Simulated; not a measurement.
# Sr2O3Cr, r2SCAN0: a self-consistent calculation at fixed positions

Program: an electronic-structure code (development build), plane waves with its own PAW datasets. The cell is a known structure type with other elements put in, at an estimated volume. It was generated, and needn't be a real material.

## Input

Lengths are in Å, energies in eV and positions fractional. Keys for the starting density, mixing and convergence are left out.

```yaml
crystal:
  lattice:
    - [2.471047, 2.531696, 0.0]
    - [2.471047, -2.531696, 0.0]
    - [1.563837, 0.0, -11.05729]
  atoms:
    - { symbol: Sr, position: [0.433, 0.433, 0.728] }
    - { symbol: Sr, position: [0.567, 0.567, 0.272] }
    - { symbol: O, position: [0.0, 0.0, 0.657] }
    - { symbol: O, position: [0.0, 0.0, 0.343] }
    - { symbol: Cr, position: [0.0, 0.0, 0.5], spin: 3.0 }
    - { symbol: O, position: [0.5, 0.5, 0.5] }
kpoints:
  mp_grid: { grid: [3, 3, 1], shift: [0, 0, 0] }
magnetization:
  spin_polarized: true
scf:
  occupations: { method: fermi_dirac }
hamiltonian:
  pseudopotentials: { kind: paw }
  xc: r2scan0
basis:
  ecutwfc: 500
```

## Result

The hybrid ran on the mesh above. Its free energy and density were then corrected to a 5×5×2 mesh, by adding the change that an r2SCAN run showed between the two meshes.

- Free energy: -12199.9957 eV per cell, -2033.3326 eV per atom (its zero depends on the PAW datasets)
- Valence electrons: 52
- k-points at the start of the run: 4
- Spin: collinear
- Total spin moment of the cell: about 3.4 μB

Electrons near each atom are the smooth valence density's integral over a sphere (radii in Å: Sr 1.40, O 0.95, Cr 1.40). The spheres may overlap, only waves up to 11 Å⁻¹ are summed, and the values aren't ionic charges. The spin moments are the program's own, from other spheres that don't overlap.

| Atom | Electrons | Spin moment, μB |
|---|---|---|
| Sr 1 | 8.05 | 0.01 |
| Sr 2 | 8.05 | 0.01 |
| O 3 | 5.82 | 0.04 |
| O 4 | 5.82 | 0.04 |
| Cr 5 | 13.99 | 2.46 |
| O 6 | 5.59 | -0.13 |

Long-wave Fourier components of the smooth valence density, as its integral over the cell times exp(-iG·r), in electrons:

| h k l | d, Å | Re | Im |
|---|---|---|---|
| 0 0 1 | 11.057 | -28.6 | 0.00 |
| 0 0 2 | 5.529 | -1.05 | 0.00 |
| 0 0 3 | 3.686 | -0.27 | 0.00 |
| 0 1 0 | 3.519 | 5.26 | 0.00 |
| 1 0 0 | 3.519 | 5.26 | 0.00 |
| 0 1 1 | 3.455 | -4.86 | 0.00 |
| 1 0 1 | 3.455 | -4.86 | 0.00 |
| 0 1 -1 | 3.260 | -13.1 | 0.00 |
| 1 0 -1 | 3.260 | -13.1 | 0.00 |
| 0 1 2 | 3.114 | 8.44 | 0.00 |
| 1 0 2 | 3.114 | 8.44 | 0.00 |
| 0 1 -2 | 2.842 | 9.64 | 0.00 |
| 1 0 -2 | 2.842 | 9.64 | 0.00 |
| 0 0 4 | 2.764 | 14.4 | 0.00 |

This state isn't known to be the ground state. A hybrid can settle in a wrong state on a partly filled d or f shell, so these values are doubtful.
